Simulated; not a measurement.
# Re2B4, a composed functional: a self-consistent calculation at fixed positions

Program: an electronic-structure code (development build), plane waves with its own PAW datasets. The cell is a known structure type with other elements put in, then strained and with its atoms displaced. It was generated, and needn't be a real material.

## Input

Lengths are in Å, energies in eV and positions fractional. Keys for the starting density, mixing and convergence are left out.

```yaml
crystal:
  lattice:
    - [4.735056, -0.001581, -0.007553]
    - [-0.000969, 2.952564, 0.007793]
    - [-0.006605, 0.011114, 4.161716]
  atoms:
    - { symbol: Re, position: [0.236814, 0.255253, 0.156085], spin: 2.0 }
    - { symbol: Re, position: [0.746528, 0.780711, 0.836457], spin: 2.0 }
    - { symbol: B, position: [0.044284, 0.245562, 0.624764] }
    - { symbol: B, position: [0.444833, 0.26184, 0.633095] }
    - { symbol: B, position: [0.546262, 0.721562, 0.363231] }
    - { symbol: B, position: [0.94642, 0.724355, 0.387207] }
kpoints:
  mp_grid: { grid: [4, 6, 4], shift: [0, 0, 0] }
magnetization:
  spin_polarized: true
scf:
  occupations: { method: fermi_dirac }
hamiltonian:
  pseudopotentials: { kind: paw }
  xc: { preset: r2scan0, exx: 0.108 }
basis:
  ecutwfc: 500
```

## Result

- Free energy: -22385.7722 eV per cell, -3730.9620 eV per atom (its zero depends on the PAW datasets)
- Energy extrapolated to zero smearing: -22385.7546 eV per cell
- Valence electrons: 42
- k-points at the start of the run: 52
- Spin: collinear, with every site's spin moment under 0.01 μB

Electrons near each atom are the smooth valence density's integral over a sphere (radii in Å: Re 1.40, B 1.15). The spheres may overlap, only waves up to 11 Å⁻¹ are summed, and the values aren't ionic charges.

| Atom | Electrons |
|---|---|
| Re 1 | 14.09 |
| Re 2 | 14.14 |
| B 3 | 3.42 |
| B 4 | 3.29 |
| B 5 | 3.26 |
| B 6 | 3.41 |

Long-wave Fourier components of the smooth valence density, as its integral over the cell times exp(-iG·r), in electrons:

| h k l | d, Å | Re | Im |
|---|---|---|---|
| 1 0 0 | 4.735 | 0.73 | 0.04 |
| 0 0 1 | 4.162 | 5.92 | 0.36 |
| 1 0 -1 | 3.131 | 13.3 | 0.26 |
| 1 0 1 | 3.121 | -13.1 | -0.97 |
| 0 1 0 | 2.953 | 0.77 | -0.19 |
| 1 -1 0 | 2.506 | 14.3 | 2.12 |
| 1 1 0 | 2.505 | -14.1 | 0.69 |
| 0 1 1 | 2.414 | -7.19 | 1.10 |
| 0 1 -1 | 2.402 | 8.61 | -1.73 |
| 2 0 0 | 2.368 | -9.19 | -1.10 |
| 1 -1 -1 | 2.153 | 5.21 | 0.84 |
| 1 1 1 | 2.149 | -5.98 | 0.25 |
| 1 1 -1 | 2.143 | -3.78 | 0.37 |
| 1 -1 1 | 2.141 | 4.31 | 1.04 |

This state isn't known to be the ground state.
